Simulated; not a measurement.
# Cs2S6Y2Zn2, RPBE: a self-consistent calculation at fixed positions

Program: an electronic-structure code (development build), plane waves with its own PAW datasets. The cell is a known structure type with other elements put in, then strained and with its atoms displaced. It was generated, and needn't be a real material.

## Input

Lengths are in Å, energies in eV and positions fractional. Keys for the starting density, mixing and convergence are left out.

```yaml
crystal:
  lattice:
    - [3.978761, -0.015647, -0.03587]
    - [2.01926, -7.432852, -0.011364]
    - [0.094665, 0.009081, -10.444943]
  atoms:
    - { symbol: Cs, position: [0.747665, 0.511775, 0.753465] }
    - { symbol: Cs, position: [0.265954, 0.483571, 0.252618] }
    - { symbol: S, position: [0.365643, 0.228188, 0.944935] }
    - { symbol: S, position: [0.628599, 0.762727, 0.430436] }
    - { symbol: S, position: [0.609727, 0.764065, 0.042423] }
    - { symbol: S, position: [0.396553, 0.240459, 0.563765] }
    - { symbol: "Y", position: [0.000704, 0.993768, 0.994352] }
    - { symbol: "Y", position: [0.004222, 0.002191, 0.492939] }
    - { symbol: S, position: [0.035591, 0.88664, 0.763696] }
    - { symbol: S, position: [0.946491, 0.101409, 0.245784] }
    - { symbol: Zn, position: [0.480688, 0.070844, 0.754593] }
    - { symbol: Zn, position: [0.554142, 0.916714, 0.239393] }
kpoints:
  mp_grid: { grid: [5, 3, 2], shift: [0.5, 0.5, 0.0] }
magnetization:
  spin_polarized: false
scf:
  occupations: { method: fermi_dirac, width: 0.0456 }
  lower_state_search: "off"
hamiltonian:
  pseudopotentials: { kind: paw }
  xc: rpbe
basis:
  ecutwfc: 420
```

## Result

- Free energy: -31171.3353 eV per cell, -2597.6113 eV per atom (its zero depends on the PAW datasets)
- Energy extrapolated to zero smearing: -31171.3353 eV per cell
- Valence electrons: 100
- k-points at the start of the run: 16
- Spin: not polarised

Electrons near each atom are the smooth valence density's integral over a sphere (radii in Å: Cs 1.40, S 1.32, Y 1.40, Zn 1.40). The spheres may overlap, only waves up to 11 Å⁻¹ are summed, and the values aren't ionic charges.

| Atom | Electrons |
|---|---|
| Cs 1 | 6.73 |
| Cs 2 | 6.73 |
| S 3 | 5.44 |
| S 4 | 5.42 |
| S 5 | 5.43 |
| S 6 | 5.39 |
| Y 7 | 9.00 |
| Y 8 | 8.81 |
| S 9 | 5.49 |
| S 10 | 5.47 |
| Zn 11 | 11.48 |
| Zn 12 | 11.47 |

Long-wave Fourier components of the smooth valence density, as its integral over the cell times exp(-iG·r), in electrons:

| h k l | d, Å | Re | Im |
|---|---|---|---|
| 0 0 1 | 10.444 | 2.28 | 0.17 |
| 0 1 0 | 7.425 | 34.2 | 1.12 |
| 0 1 -1 | 6.057 | -7.94 | 1.01 |
| 0 1 1 | 6.046 | 11.5 | 1.26 |
| 0 0 2 | 5.222 | -11.6 | 2.41 |
| 0 1 -2 | 4.275 | 3.11 | -1.16 |
| 0 1 2 | 4.268 | 0.82 | 0.45 |
| 1 1 0 | 3.850 | -9.50 | 1.81 |
| 1 0 0 | 3.835 | -9.32 | 2.26 |
| 0 2 0 | 3.712 | 19.1 | 1.31 |
| 1 1 1 | 3.633 | -3.38 | -0.97 |
| 1 0 1 | 3.621 | 0.82 | -0.46 |
| 1 1 -1 | 3.593 | 1.37 | -0.30 |
| 1 0 -1 | 3.579 | -1.73 | -0.05 |

This state isn't known to be the ground state.
